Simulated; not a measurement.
# Sn3Fe9N3, r2SCAN: a self-consistent calculation at fixed positions

Program: an electronic-structure code (development build), plane waves with its own PAW datasets. The cell is a slab in vacuum. It was generated, and needn't be a real material.

## Input

Lengths are in Å, energies in eV and positions fractional. Keys for the starting density, mixing and convergence are left out.

```yaml
crystal:
  lattice:
    - [4.118648, 0.0, 0.0]
    - [0.077813, 4.028647, 0.0]
    - [0.0, 0.0, 27.4717476]
  atoms:
    - { symbol: Sn, position: [0.973689, 0.985975, 0.38079247] }
    - { symbol: Sn, position: [0.037854, 0.979209, 0.53456632] }
    - { symbol: Sn, position: [0.004484, 0.96452, 0.68665486] }
    - { symbol: Fe, position: [0.492702, 0.018847, 0.31562169] }
    - { symbol: Fe, position: [0.491555, 0.968236, 0.46569786] }
    - { symbol: Fe, position: [0.551959, 0.977138, 0.61516277] }
    - { symbol: Fe, position: [0.480212, 0.511774, 0.38763486] }
    - { symbol: Fe, position: [0.514461, 0.483649, 0.53573511] }
    - { symbol: Fe, position: [0.53003, 0.451369, 0.69059122] }
    - { symbol: Fe, position: [0.013613, 0.479001, 0.31133187] }
    - { symbol: Fe, position: [0.999458, 0.474227, 0.45947494] }
    - { symbol: Fe, position: [0.018295, 0.449565, 0.61334901] }
    - { symbol: "N", position: [0.492711, 0.504805, 0.30940878] }
    - { symbol: "N", position: [0.497589, 0.472047, 0.46389503] }
    - { symbol: "N", position: [0.544655, 0.49077, 0.6149824] }
kpoints:
  mp_grid: { grid: [5, 5, 1], shift: [0.5, 0.0, 0.0] }
magnetization:
  spin_polarized: false
scf:
  occupations: { method: cold, width: 0.0424 }
  lower_state_search: "off"
hamiltonian:
  pseudopotentials: { kind: paw }
  xc: r2scan
efield:
  axis: 3
  dipole_correction: true
  amplitude: 0.234
basis:
  ecutwfc: 500
```

## Result

- Free energy: -59628.5435 eV per cell, -3975.2362 eV per atom (its zero depends on the PAW datasets)
- Energy extrapolated to zero smearing: -59628.5433 eV per cell
- Valence electrons: 201
- k-points at the start of the run: 13
- Spin: not polarised

Electrons near each atom are the smooth valence density's integral over a sphere (radii in Å: Sn 1.40, Fe 1.40, N 1.02). The spheres may overlap, only waves up to 11 Å⁻¹ are summed, and the values aren't ionic charges.

| Atom | Electrons |
|---|---|
| Sn 1 | 12.25 |
| Sn 2 | 12.23 |
| Sn 3 | 12.20 |
| Fe 4 | 15.70 |
| Fe 5 | 15.79 |
| Fe 6 | 15.77 |
| Fe 7 | 15.60 |
| Fe 8 | 15.69 |
| Fe 9 | 15.33 |
| Fe 10 | 15.56 |
| Fe 11 | 15.66 |
| Fe 12 | 15.71 |
| N 13 | 4.79 |
| N 14 | 4.91 |
| N 15 | 4.87 |

Long-wave Fourier components of the smooth valence density, as its integral over the cell times exp(-iG·r), in electrons:

| h k l | d, Å | Re | Im |
|---|---|---|---|
| 0 0 1 | 27.472 | -140 | -3.94 |
| 0 0 2 | 13.736 | 20.6 | 2.33 |
| 0 0 3 | 9.157 | 45.1 | 2.77 |
| 0 0 4 | 6.868 | -21.4 | -3.22 |
| 0 0 5 | 5.494 | -26.4 | -5.44 |
| 0 0 6 | 4.579 | 29.2 | 17.2 |
| 1 0 0 | 4.118 | -20.3 | 2.21 |
| 1 0 1 | 4.072 | 8.43 | -1.00 |
| 1 0 -1 | 4.072 | 20.9 | -1.04 |
| 0 1 0 | 4.029 | -20.0 | -5.68 |
| 0 1 1 | 3.986 | 15.2 | 3.86 |
| 0 1 -1 | 3.986 | 12.4 | 1.10 |
| 1 0 2 | 3.944 | 2.86 | -2.29 |
| 1 0 -2 | 3.944 | -9.89 | -1.04 |

This state isn't known to be the ground state.
